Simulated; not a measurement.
# F6TlCs3, r2SCAN: a self-consistent calculation at fixed positions

Program: an electronic-structure code (development build), plane waves with its own PAW datasets. The cell is strained, with displaced atoms. It was generated, and needn't be a real material.

## Input

Lengths are in Å, energies in eV and positions fractional. Keys for the starting density, mixing and convergence are left out.

```yaml
crystal:
  lattice:
    - [-0.031047, 6.661171, 0.121064]
    - [6.582458, -0.031047, 0.010507]
    - [3.268247, 3.229123, -4.683374]
  atoms:
    - { symbol: F, position: [0.988462, 0.280329, 0.003057], spin: 0.1 }
    - { symbol: F, position: [0.247807, 0.984023, 0.047927], spin: 0.1 }
    - { symbol: F, position: [0.976064, 0.673396, 0.025571], spin: 0.1 }
    - { symbol: F, position: [0.709617, 0.020113, 0.974482], spin: 0.1 }
    - { symbol: Tl, position: [0.994982, 0.033424, 0.963036], spin: 0.1 }
    - { symbol: F, position: [0.217243, 0.179055, 0.576785], spin: 0.1 }
    - { symbol: F, position: [0.808423, 0.779344, 0.426503], spin: 0.1 }
    - { symbol: Cs, position: [0.499975, 0.504594, 0.992353], spin: 0.1 }
    - { symbol: Cs, position: [0.73471, 0.254132, 0.511823], spin: 0.1 }
    - { symbol: Cs, position: [0.231625, 0.759125, 0.509547], spin: 0.1 }
kpoints:
  mp_grid: { grid: [3, 4, 4], shift: [0.5, 0.0, 0.5] }
magnetization:
  spin_polarized: true
scf:
  occupations: { method: fermi_dirac, width: 0.0278 }
hamiltonian:
  pseudopotentials: { kind: paw }
  xc: r2scan
basis:
  ecutwfc: 500
total_charge: -1.0
```

## Result

- Free energy: -33369.1009 eV per cell, -3336.9101 eV per atom (its zero depends on the PAW datasets)
- Energy extrapolated to zero smearing: -33369.0955 eV per cell
- Valence electrons: 83
- k-points at the start of the run: 24
- Spin: collinear, with every site's spin moment under 0.01 μB

Electrons near each atom are the smooth valence density's integral over a sphere (radii in Å: F 0.96, Tl 1.40, Cs 1.40). The spheres may overlap, only waves up to 11 Å⁻¹ are summed, and the values aren't ionic charges.

| Atom | Electrons |
|---|---|
| F 1 | 6.93 |
| F 2 | 6.81 |
| F 3 | 6.76 |
| F 4 | 6.87 |
| Tl 5 | 12.69 |
| F 6 | 6.85 |
| F 7 | 6.74 |
| Cs 8 | 6.73 |
| Cs 9 | 6.77 |
| Cs 10 | 6.77 |

Long-wave Fourier components of the smooth valence density, as its integral over the cell times exp(-iG·r), in electrons:

| h k l | d, Å | Re | Im |
|---|---|---|---|
| 1 0 0 | 5.546 | 19.7 | 1.32 |
| 0 1 0 | 5.418 | 17.0 | -2.13 |
| 0 1 1 | 5.401 | 15.8 | -0.91 |
| 1 0 1 | 5.360 | 14.8 | 2.06 |
| 0 0 1 | 4.747 | 17.7 | 1.26 |
| 1 -1 0 | 4.703 | 9.78 | -2.29 |
| 1 1 1 | 4.659 | 9.91 | 0.38 |
| 1 -1 -1 | 3.380 | 5.53 | 3.49 |
| 1 1 0 | 3.372 | 4.68 | -2.52 |
| 2 0 1 | 3.329 | 31.0 | 0.98 |
| 1 -1 1 | 3.303 | -1.98 | 6.57 |
| 0 2 1 | 3.291 | 31.3 | -2.66 |
| 1 1 2 | 3.280 | -1.13 | 1.44 |
| 1 0 -1 | 2.899 | 8.11 | 1.68 |

This state isn't known to be the ground state.
